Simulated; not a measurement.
# Pt7Cu, PBE with spin-orbit coupling: a self-consistent calculation at fixed positions

Program: an electronic-structure code (development build), plane waves with its own PAW datasets. The cell is strained, with displaced atoms. It was generated, and needn't be a real material.

## Input

Lengths are in Å, energies in eV and positions fractional. Keys for the starting density, mixing and convergence are left out.

```yaml
crystal:
  lattice:
    - [0.010915, 3.817107, 3.821742]
    - [3.799865, 0.009918, 3.822739]
    - [3.78921, 3.807448, 0.020573]
  atoms:
    - { symbol: Pt, position: [0.39621, 0.586907, 0.547471] }
    - { symbol: Pt, position: [0.554838, 0.973798, 0.03148] }
    - { symbol: Pt, position: [0.481264, 0.971427, 0.537491] }
    - { symbol: Pt, position: [0.031561, 0.468389, 0.440954] }
    - { symbol: Pt, position: [0.996998, 0.605864, 0.91439] }
    - { symbol: Pt, position: [0.52754, 0.523772, 0.947395] }
    - { symbol: Pt, position: [0.965962, 0.003432, 0.458812] }
    - { symbol: Cu, position: [0.016632, 0.951934, 0.010219] }
kpoints:
  mp_grid: { grid: [4, 4, 4], shift: [0.5, 0.0, 0.0] }
magnetization:
  noncollinear: true
  spin_orbit: true
scf:
  occupations: { method: fermi_dirac }
hamiltonian:
  pseudopotentials: { kind: paw_fr }
  xc: pbe
basis:
  ecutwfc: 420
```

## Result

- Free energy: -94517.7368 eV per cell, -11814.7171 eV per atom (its zero depends on the PAW datasets)
- Energy extrapolated to zero smearing: -94517.6059 eV per cell
- Valence electrons: 145
- k-points at the start of the run: 32
- Spin: spinor wavefunctions, with every site's spin moment under 0.01 μB

Electrons near each atom are the smooth valence density's integral over a sphere (radii in Å: Pt 1.40, Cu 1.40). The spheres may overlap, only waves up to 11 Å⁻¹ are summed, and the values aren't ionic charges.

| Atom | Electrons |
|---|---|
| Pt 1 | 18.32 |
| Pt 2 | 17.59 |
| Pt 3 | 17.72 |
| Pt 4 | 17.28 |
| Pt 5 | 18.44 |
| Pt 6 | 17.53 |
| Pt 7 | 17.61 |
| Cu 8 | 19.44 |

Long-wave Fourier components of the smooth valence density, as its integral over the cell times exp(-iG·r), in electrons:

| h k l | d, Å | Re | Im |
|---|---|---|---|
| 1 1 1 | 4.407 | 4.28 | 11.5 |
| 0 1 0 | 4.392 | 6.92 | 24.6 |
| 1 0 0 | 4.390 | 5.96 | -4.24 |
| 0 0 1 | 4.375 | 1.98 | 6.59 |
| 1 1 0 | 3.812 | 5.07 | 9.21 |
| 1 0 1 | 3.807 | 3.45 | 3.64 |
| 0 1 1 | 3.789 | -3.13 | -2.34 |
| 2 1 1 | 2.701 | 2.86 | -5.32 |
| 1 2 1 | 2.695 | -0.11 | -11.0 |
| 0 1 -1 | 2.687 | 10.6 | 16.6 |
| 1 1 2 | 2.686 | 5.16 | 2.27 |
| 1 -1 0 | 2.686 | 0.73 | 8.55 |
| 1 0 -1 | 2.680 | 0.99 | 17.6 |
| 2 2 1 | 2.304 | 2.82 | -17.9 |

This state isn't known to be the ground state.
